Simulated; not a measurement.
# GdP, PBE +U: a self-consistent calculation at fixed positions

Program: an electronic-structure code (development build), plane waves with its own PAW datasets. The cell is a known structure type with other elements put in, at an estimated volume. It was generated, and needn't be a real material.

## Input

Lengths are in Å, energies in eV and positions fractional. Keys for the starting density, mixing and convergence are left out.

```yaml
crystal:
  lattice:
    - [0.0, 2.81258031, 2.81258031]
    - [2.81258031, 0.0, 2.81258031]
    - [2.81258031, 2.81258031, 0.0]
  atoms:
    - { symbol: Gd, position: [0.0, 0.0, 0.0], spin: 7.0 }
    - { symbol: P, position: [0.5, 0.5, 0.5] }
kpoints:
  mp_grid: { grid: [6, 6, 6], shift: [0.0, 0.0, 0.0] }
magnetization:
  spin_polarized: true
scf:
  occupations: { method: gaussian, width: 0.0815 }
hamiltonian:
  pseudopotentials: { kind: paw }
  xc: pbe
  hubbard:
    projectors: all-electron-ortho-atomic
    sites: [{ species: Gd, l: f, u_eff: 5.51 }]
basis:
  ecutwfc: 420
```

## Result

- Free energy: -10090.9057 eV per cell, -5045.4528 eV per atom (its zero depends on the PAW datasets)
- Energy extrapolated to zero smearing: -10090.9050 eV per cell
- Valence electrons: 23
- k-points at the start of the run: 16
- Spin: collinear
- Total spin moment of the cell: about 7.0 μB

Electrons near each atom are the smooth valence density's integral over a sphere (radii in Å: Gd 1.40, P 1.39). The spheres may overlap, only waves up to 11 Å⁻¹ are summed, and the values aren't ionic charges. The spin moments are the program's own, from other spheres that don't overlap.

| Atom | Electrons | Spin moment, μB |
|---|---|---|
| Gd 1 | 15.76 | 7.00 |
| P 2 | 4.69 | -0.10 |

Eigenvalues of the Hubbard occupation matrices (spin up; spin down):

- Gd 1 4f: 1.00 1.00 1.00 1.00 1.00 1.00 1.00; 0.00 0.00 0.00 0.00 0.01 0.01 0.01

Long-wave Fourier components of the smooth valence density, as its integral over the cell times exp(-iG·r), in electrons:

| h k l | d, Å | Re | Im |
|---|---|---|---|
| 0 1 0 | 3.248 | 8.90 | 0.00 |
| 1 0 0 | 3.248 | 8.90 | 0.00 |
| 0 0 1 | 3.248 | 8.90 | 0.00 |
| 1 1 1 | 3.248 | 8.90 | 0.00 |
| 0 1 1 | 2.813 | 11.4 | 0.00 |
| 1 0 1 | 2.813 | 11.4 | 0.00 |
| 1 1 0 | 2.813 | 11.4 | 0.00 |
| 0 1 -1 | 1.989 | 6.70 | 0.00 |
| 1 0 -1 | 1.989 | 6.70 | 0.00 |
| 1 1 2 | 1.989 | 6.70 | 0.00 |
| 1 2 1 | 1.989 | 6.70 | 0.00 |
| 1 -1 0 | 1.989 | 6.70 | 0.00 |
| 2 1 1 | 1.989 | 6.70 | 0.00 |
| 2 2 1 | 1.696 | 4.92 | 0.00 |

This state isn't known to be the ground state.
